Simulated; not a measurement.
# FeCo, PBE: a self-consistent calculation at fixed positions

Program: an electronic-structure code (development build), plane waves with its own PAW datasets. The cell is a known structure type with other elements put in, at an estimated volume. It was generated, and needn't be a real material.

## Input

Lengths are in Å, energies in eV and positions fractional. Keys for the starting density, mixing and convergence are left out.

```yaml
crystal:
  lattice:
    - [2.58203537, 0.0, 0.0]
    - [0.0, 2.58203537, 0.0]
    - [0.0, 0.0, 3.65154944]
  atoms:
    - { symbol: Fe, position: [0.0, 0.0, 0.0], spin: 2.94, spin_axis: [-0.62611, 0.60042, 0.49747] }
    - { symbol: Co, position: [0.5, 0.5, 0.5], spin: 2.2, spin_axis: [-0.72859, 0.4788, -0.4898] }
kpoints:
  mp_grid: { grid: [7, 7, 5], shift: [0.0, 0.0, 0.5] }
magnetization:
  noncollinear: true
  spin_orbit: false
scf:
  occupations: { method: fermi_dirac }
hamiltonian:
  pseudopotentials: { kind: paw }
  xc: pbe
basis:
  ecutwfc: 420
```

## Result

The moments were held by a constraint that the input above leaves out: spin_locking {"lock_directions": true}.

- Free energy: -9606.4028 eV per cell, -4803.2014 eV per atom (its zero depends on the PAW datasets)
- Energy extrapolated to zero smearing: -9606.3512 eV per cell
- Valence electrons: 33
- k-points at the start of the run: 30
- Spin: spinor wavefunctions
- Total spin moment of the cell: about (-2.7, 2.3, 0.5) μB

Electrons near each atom are the smooth valence density's integral over a sphere (radii in Å: Fe 1.40, Co 1.39). The spheres may overlap, only waves up to 11 Å⁻¹ are summed, and the values aren't ionic charges. The spin moments are the program's own, under a smooth weight round each atom that overlaps its neighbours', so an atom can show some of a neighbour's spin and they needn't add up to the total.

| Atom | Electrons | Spin moment (x, y, z), μB |
|---|---|---|
| Fe 1 | 15.81 | -1.56, 1.50, 1.23 |
| Co 2 | 16.75 | -1.11, 0.74, -0.72 |

Long-wave Fourier components of the smooth valence density, as its integral over the cell times exp(-iG·r), in electrons:

| h k l | d, Å | Re | Im |
|---|---|---|---|
| 0 0 1 | 3.651 | -1.14 | 0.00 |
| 0 1 0 | 2.582 | -1.18 | 0.00 |
| 1 0 0 | 2.582 | -1.18 | 0.00 |
| 0 1 1 | 2.108 | 18.7 | 0.00 |
| 0 1 -1 | 2.108 | 18.7 | 0.00 |
| 1 0 1 | 2.108 | 18.7 | 0.00 |
| 1 0 -1 | 2.108 | 18.7 | 0.00 |
| 0 0 2 | 1.826 | 16.4 | 0.00 |
| 1 1 0 | 1.826 | 16.4 | 0.00 |
| 1 -1 0 | 1.826 | 16.4 | 0.00 |
| 1 1 1 | 1.633 | -1.15 | 0.00 |
| 1 1 -1 | 1.633 | -1.15 | 0.00 |
| 1 -1 1 | 1.633 | -1.15 | 0.00 |
| 1 -1 -1 | 1.633 | -1.15 | 0.00 |
